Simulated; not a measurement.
# SrBi2O6, B3LYP: a self-consistent calculation at fixed positions

Program: an electronic-structure code (development build), plane waves with its own PAW datasets. The cell is strained, with displaced atoms. It was generated, and needn't be a real material.

## Input

Lengths are in Å, energies in eV and positions fractional. Keys for the starting density, mixing and convergence are left out.

```yaml
crystal:
  lattice:
    - [2.931037, 5.198955, 0.033099]
    - [-2.601552, 5.008727, 0.118332]
    - [-0.082147, 0.084263, 5.422102]
  atoms:
    - { symbol: Sr, position: [0.054367, 0.965371, 0.018581] }
    - { symbol: Bi, position: [0.349768, 0.294965, 0.4881] }
    - { symbol: Bi, position: [0.655155, 0.69803, 0.523061] }
    - { symbol: O, position: [0.58554, 0.435458, 0.294637] }
    - { symbol: O, position: [0.931964, 0.61856, 0.239994] }
    - { symbol: O, position: [0.381863, 0.99269, 0.281555] }
    - { symbol: O, position: [0.007544, 0.375158, 0.723774] }
    - { symbol: O, position: [0.358699, 0.650724, 0.760173] }
    - { symbol: O, position: [0.655738, 0.981923, 0.696123] }
kpoints:
  mp_grid: { grid: [2, 3, 2], shift: [0, 0, 0] }
magnetization:
  spin_polarized: false
scf:
  occupations: { method: fermi_dirac }
hamiltonian:
  pseudopotentials: { kind: paw }
  xc: b3lyp
basis:
  ecutwfc: 420
```

## Result

The hybrid ran on the mesh above. Its free energy and density were then corrected to a 4×4×4 mesh, by adding the change that a BLYP run showed between the two meshes.

- Free energy: -31789.5286 eV per cell, -3532.1698 eV per atom (its zero depends on the PAW datasets)
- Valence electrons: 76
- k-points at the start of the run: 8
- Spin: not polarised

Electrons near each atom are the smooth valence density's integral over a sphere (radii in Å: Sr 1.40, Bi 1.40, O 0.95). The spheres may overlap, only waves up to 11 Å⁻¹ are summed, and the values aren't ionic charges.

| Atom | Electrons |
|---|---|
| Sr 1 | 8.03 |
| Bi 2 | 12.95 |
| Bi 3 | 13.32 |
| O 4 | 5.58 |
| O 5 | 5.57 |
| O 6 | 5.79 |
| O 7 | 5.61 |
| O 8 | 5.57 |
| O 9 | 5.82 |

Long-wave Fourier components of the smooth valence density, as its integral over the cell times exp(-iG·r), in electrons:

| h k l | d, Å | Re | Im |
|---|---|---|---|
| 0 0 1 | 5.418 | -20.4 | -0.11 |
| 1 1 0 | 5.093 | -12.5 | -3.77 |
| 1 0 0 | 4.997 | -11.0 | -0.80 |
| 0 1 0 | 4.723 | -5.19 | 4.39 |
| 1 1 1 | 3.772 | 17.2 | 0.32 |
| 1 0 -1 | 3.698 | 18.5 | -4.84 |
| 1 1 -1 | 3.653 | 18.7 | -1.20 |
| 1 0 1 | 3.649 | 17.5 | -2.12 |
| 0 1 1 | 3.637 | 8.52 | 3.34 |
| 0 1 -1 | 3.488 | 10.5 | 2.13 |
| 2 1 0 | 2.983 | 3.91 | -5.99 |
| 1 2 0 | 2.809 | 7.59 | 3.54 |
| 1 -1 0 | 2.761 | 8.69 | -1.70 |
| 0 0 2 | 2.709 | -5.26 | -2.05 |

This state isn't known to be the ground state.
